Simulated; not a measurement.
# F6TiPt2K, a composed functional: a self-consistent calculation at fixed positions

Program: an electronic-structure code (development build), plane waves with its own PAW datasets. The cell is a known structure type with other elements put in, at an estimated volume. It was generated, and needn't be a real material.

## Input

Lengths are in Å, energies in eV and positions fractional. Keys for the starting density, mixing and convergence are left out.

```yaml
crystal:
  lattice:
    - [0.0, 4.013463, 4.013463]
    - [4.013463, 0.0, 4.013463]
    - [4.013463, 4.013463, 0.0]
  atoms:
    - { symbol: F, position: [0.7807, 0.2193, 0.2193] }
    - { symbol: F, position: [0.2193, 0.7807, 0.2193] }
    - { symbol: F, position: [0.2193, 0.7807, 0.7807] }
    - { symbol: F, position: [0.7807, 0.2193, 0.7807] }
    - { symbol: F, position: [0.2193, 0.2193, 0.7807] }
    - { symbol: F, position: [0.7807, 0.7807, 0.2193] }
    - { symbol: Ti, position: [0.0, 0.0, 0.0] }
    - { symbol: Pt, position: [0.25, 0.25, 0.25] }
    - { symbol: Pt, position: [0.75, 0.75, 0.75] }
    - { symbol: K, position: [0.5, 0.5, 0.5] }
kpoints:
  mp_grid: { grid: [2, 2, 2], shift: [0, 0, 0] }
magnetization:
  spin_polarized: false
scf:
  occupations: { method: fermi_dirac }
hamiltonian:
  pseudopotentials: { kind: paw }
  xc: { exchange: pbe, correlation: pbe, exx: { coeff: 0.408 } }
basis:
  ecutwfc: 420
```

## Result

The hybrid ran on the mesh above. Its free energy and density were then corrected to a 4×4×4 mesh, by adding the change that a PBE run showed between the two meshes.

- Free energy: -33929.3955 eV per cell, -3392.9396 eV per atom (its zero depends on the PAW datasets)
- Valence electrons: 99
- k-points at the start of the run: 3
- Spin: not polarised

Electrons near each atom are the smooth valence density's integral over a sphere (radii in Å: F 0.96, Ti 1.40, Pt 1.40, K 1.40). The spheres may overlap, only waves up to 11 Å⁻¹ are summed, and the values aren't ionic charges.

| Atom | Electrons |
|---|---|
| F 1 | 6.86 |
| F 2 | 6.86 |
| F 3 | 6.86 |
| F 4 | 6.86 |
| F 5 | 6.86 |
| F 6 | 6.86 |
| Ti 7 | 14.21 |
| Pt 8 | 16.59 |
| Pt 9 | 16.59 |
| K 10 | 8.24 |

Long-wave Fourier components of the smooth valence density, as its integral over the cell times exp(-iG·r), in electrons:

| h k l | d, Å | Re | Im |
|---|---|---|---|
| 0 0 1 | 4.634 | 9.59 | 0.00 |
| 0 1 0 | 4.634 | 9.59 | 0.00 |
| 1 0 0 | 4.634 | 9.59 | 0.00 |
| 1 1 1 | 4.634 | 9.59 | 0.00 |
| 0 1 1 | 4.013 | 1.17 | 0.00 |
| 1 0 1 | 4.013 | 1.17 | 0.00 |
| 1 1 0 | 4.013 | 1.17 | 0.00 |
| 0 1 -1 | 2.838 | 23.4 | 0.00 |
| 1 0 -1 | 2.838 | 23.4 | 0.00 |
| 1 1 2 | 2.838 | 23.4 | 0.00 |
| 1 2 1 | 2.838 | 23.4 | 0.00 |
| 1 -1 0 | 2.838 | 23.4 | 0.00 |
| 2 1 1 | 2.838 | 23.4 | 0.00 |
| 0 1 2 | 2.420 | 0.24 | 0.00 |

This state isn't known to be the ground state.
